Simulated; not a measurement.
# Rh8Si4, a composed functional: a self-consistent calculation at fixed positions

Program: an electronic-structure code (development build), plane waves with its own PAW datasets. The cell is a known structure type with other elements put in, then strained and with its atoms displaced. It was generated, and needn't be a real material.

## Input

Lengths are in Å, energies in eV and positions fractional. Keys for the starting density, mixing and convergence are left out.

```yaml
crystal:
  lattice:
    - [5.825194, 0.055988, -0.036886]
    - [0.041113, 4.267467, 0.078973]
    - [-0.050634, 0.147627, 8.394876]
  atoms:
    - { symbol: Rh, position: [0.19041, 0.238716, 0.595391] }
    - { symbol: Rh, position: [0.286902, 0.778284, 0.08485] }
    - { symbol: Rh, position: [0.667777, 0.227898, 0.918373] }
    - { symbol: Rh, position: [0.816254, 0.728056, 0.391691] }
    - { symbol: Rh, position: [0.001621, 0.212299, 0.205821] }
    - { symbol: Rh, position: [0.453105, 0.701542, 0.706683] }
    - { symbol: Rh, position: [0.510916, 0.174711, 0.31181] }
    - { symbol: Rh, position: [0.941351, 0.771522, 0.79591] }
    - { symbol: Si, position: [0.718315, 0.245557, 0.589461] }
    - { symbol: Si, position: [0.752402, 0.731559, 0.104508] }
    - { symbol: Si, position: [0.212926, 0.258609, 0.897501] }
    - { symbol: Si, position: [0.309349, 0.764523, 0.37827] }
kpoints:
  mp_grid: { grid: [3, 4, 2], shift: [0.5, 0.0, 0.0] }
magnetization:
  spin_polarized: false
scf:
  occupations: { method: fermi_dirac }
  lower_state_search: "off"
hamiltonian:
  pseudopotentials: { kind: paw }
  xc: { exchange: rpw86, correlation: lyp }
basis:
  ecutwfc: 420
```

## Result

- Free energy: -54147.1709 eV per cell, -4512.2642 eV per atom (its zero depends on the PAW datasets)
- Energy extrapolated to zero smearing: -54146.9695 eV per cell
- Valence electrons: 152
- k-points at the start of the run: 14
- Spin: not polarised

Electrons near each atom are the smooth valence density's integral over a sphere (radii in Å: Rh 1.40, Si 1.40). The spheres may overlap, only waves up to 11 Å⁻¹ are summed, and the values aren't ionic charges.

| Atom | Electrons |
|---|---|
| Rh 1 | 16.04 |
| Rh 2 | 16.14 |
| Rh 3 | 16.06 |
| Rh 4 | 16.15 |
| Rh 5 | 16.05 |
| Rh 6 | 16.01 |
| Rh 7 | 16.29 |
| Rh 8 | 15.99 |
| Si 9 | 3.10 |
| Si 10 | 3.26 |
| Si 11 | 3.20 |
| Si 12 | 3.49 |

Long-wave Fourier components of the smooth valence density, as its integral over the cell times exp(-iG·r), in electrons:

| h k l | d, Å | Re | Im |
|---|---|---|---|
| 0 0 1 | 8.390 | 0.73 | -1.34 |
| 1 0 0 | 5.824 | -0.53 | 0.33 |
| 1 0 -1 | 4.814 | -1.90 | 4.17 |
| 1 0 1 | 4.756 | 2.91 | -1.22 |
| 0 1 0 | 4.265 | 10.3 | 0.93 |
| 0 0 2 | 4.195 | -20.3 | 3.22 |
| 0 1 1 | 3.859 | -10.2 | -7.10 |
| 0 1 -1 | 3.747 | 17.8 | 10.7 |
| 1 1 0 | 3.474 | -0.10 | 0.96 |
| 1 0 -2 | 3.425 | 36.0 | 2.08 |
| 1 -1 0 | 3.409 | 1.15 | -3.24 |
| 1 0 2 | 3.383 | -41.9 | -7.11 |
| 1 1 1 | 3.234 | 25.8 | 7.85 |
| 1 -1 -1 | 3.200 | -23.7 | -9.26 |

This state isn't known to be the ground state.
